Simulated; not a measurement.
# P4Ni4Y2, a composed functional: a self-consistent calculation at fixed positions

Program: an electronic-structure code (development build), plane waves with its own PAW datasets. The cell is disordered. It was generated, and needn't be a real material.

## Input

Lengths are in Å, energies in eV and positions fractional. Keys for the starting density, mixing and convergence are left out.

```yaml
crystal:
  lattice:
    - [6.454867, -0.126333, 1.065872]
    - [0.72963, 4.460379, 0.68773]
    - [-1.218172, 0.643405, 5.361363]
  atoms:
    - { symbol: P, position: [0.02749, 0.306383, 0.718072] }
    - { symbol: P, position: [0.063104, 0.798659, 0.97186] }
    - { symbol: P, position: [0.860451, 0.255789, 0.052553] }
    - { symbol: P, position: [0.996556, 0.497087, 0.314235] }
    - { symbol: Ni, position: [0.105702, 0.824395, 0.558397] }
    - { symbol: Ni, position: [0.691416, 0.850039, 0.145893] }
    - { symbol: Ni, position: [0.776512, 0.706187, 0.756392] }
    - { symbol: Ni, position: [0.336253, 0.84712, 0.234989] }
    - { symbol: "Y", position: [0.395887, 0.392105, 0.913343] }
    - { symbol: "Y", position: [0.645549, 0.290852, 0.450553] }
kpoints:
  mp_grid: { grid: [3, 4, 4], shift: [0.0, 0.0, 0.0] }
magnetization:
  spin_polarized: false
scf:
  occupations: { method: fermi_dirac, width: 0.0143 }
  lower_state_search: "off"
hamiltonian:
  pseudopotentials: { kind: paw }
  xc: { exchange: r2scan, correlation: pbesol }
basis:
  ecutwfc: 500
```

## Result

- Free energy: -34177.3567 eV per cell, -3417.7357 eV per atom (its zero depends on the PAW datasets)
- Energy extrapolated to zero smearing: -34177.3549 eV per cell
- Valence electrons: 114
- k-points at the start of the run: 26
- Spin: not polarised

Electrons near each atom are the smooth valence density's integral over a sphere (radii in Å: P 1.39, Ni 1.38, Y 1.40). The spheres may overlap, only waves up to 11 Å⁻¹ are summed, and the values aren't ionic charges.

| Atom | Electrons |
|---|---|
| P 1 | 5.25 |
| P 2 | 5.21 |
| P 3 | 5.16 |
| P 4 | 5.22 |
| Ni 5 | 17.82 |
| Ni 6 | 17.93 |
| Ni 7 | 17.98 |
| Ni 8 | 17.68 |
| Y 9 | 8.97 |
| Y 10 | 9.01 |

Long-wave Fourier components of the smooth valence density, as its integral over the cell times exp(-iG·r), in electrons:

| h k l | d, Å | Re | Im |
|---|---|---|---|
| 1 0 0 | 6.422 | 2.75 | 10.1 |
| 0 0 1 | 5.367 | 0.96 | -5.66 |
| 0 1 0 | 4.381 | 10.0 | 39.9 |
| 1 0 -1 | 4.342 | -5.56 | -8.98 |
| 1 1 0 | 3.971 | -2.32 | 1.71 |
| 1 0 1 | 3.926 | -21.4 | 26.5 |
| 0 1 1 | 3.875 | 2.75 | -18.2 |
| 1 1 1 | 3.454 | -32.8 | -5.97 |
| 1 -1 0 | 3.347 | 1.18 | -12.4 |
| 2 0 0 | 3.211 | -22.2 | -6.32 |
| 1 -1 -1 | 3.197 | -3.21 | -3.02 |
| 0 1 -1 | 3.057 | -4.46 | 15.6 |
| 1 1 -1 | 2.982 | -8.41 | 3.05 |
| 2 0 -1 | 2.888 | -10.2 | 13.2 |

This state isn't known to be the ground state.
